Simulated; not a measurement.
# PtGa2, PBE: a self-consistent calculation at fixed positions

Program: an electronic-structure code (development build), plane waves with its own PAW datasets. The cell matches entry 9009033 of the Crystallography Open Database, at 0.994 times its volume per atom.

## Input

Lengths are in Å, energies in eV and positions fractional. Keys for the starting density, mixing and convergence are left out.

```yaml
crystal:
  lattice:
    - [0.0, 2.949823, 2.949823]
    - [2.949823, 0.0, 2.949823]
    - [2.949823, 2.949823, 0.0]
  atoms:
    - { symbol: Pt, position: [0.0, 0.0, 0.0] }
    - { symbol: Ga, position: [0.25, 0.25, 0.25] }
    - { symbol: Ga, position: [0.75, 0.75, 0.75] }
kpoints:
  mp_grid: { grid: [5, 5, 5], shift: [0.0, 0.0, 0.0] }
magnetization:
  spin_polarized: false
scf:
  occupations: { method: fermi_dirac }
  lower_state_search: "off"
hamiltonian:
  pseudopotentials: { kind: paw }
  xc: pbe
basis:
  ecutwfc: 420
```

## Result

- Free energy: -20090.7136 eV per cell, -6696.9045 eV per atom (its zero depends on the PAW datasets)
- Energy extrapolated to zero smearing: -20090.6867 eV per cell
- Valence electrons: 44
- k-points at the start of the run: 10
- Spin: not polarised

Electrons near each atom are the smooth valence density's integral over a sphere (radii in Å: Pt 1.40, Ga 1.40). The spheres may overlap, only waves up to 11 Å⁻¹ are summed, and the values aren't ionic charges.

| Atom | Electrons |
|---|---|
| Pt 1 | 17.47 |
| Ga 2 | 12.24 |
| Ga 3 | 12.24 |

Long-wave Fourier components of the smooth valence density, as its integral over the cell times exp(-iG·r), in electrons:

| h k l | d, Å | Re | Im |
|---|---|---|---|
| 0 0 1 | 3.406 | 12.1 | 0.00 |
| 0 1 0 | 3.406 | 12.1 | 0.00 |
| 1 0 0 | 3.406 | 12.1 | 0.00 |
| 1 1 1 | 3.406 | 12.1 | 0.00 |
| 0 1 1 | 2.950 | -7.24 | 0.00 |
| 1 0 1 | 2.950 | -7.24 | 0.00 |
| 1 1 0 | 2.950 | -7.24 | 0.00 |
| 1 2 1 | 2.086 | 21.1 | 0.00 |
| 2 1 1 | 2.086 | 21.1 | 0.00 |
| 0 1 -1 | 2.086 | 21.1 | 0.00 |
| 1 0 -1 | 2.086 | 21.1 | 0.00 |
| 1 1 2 | 2.086 | 21.1 | 0.00 |
| 1 -1 0 | 2.086 | 21.1 | 0.00 |
| 0 1 2 | 1.779 | 5.00 | 0.00 |

This state isn't known to be the ground state.
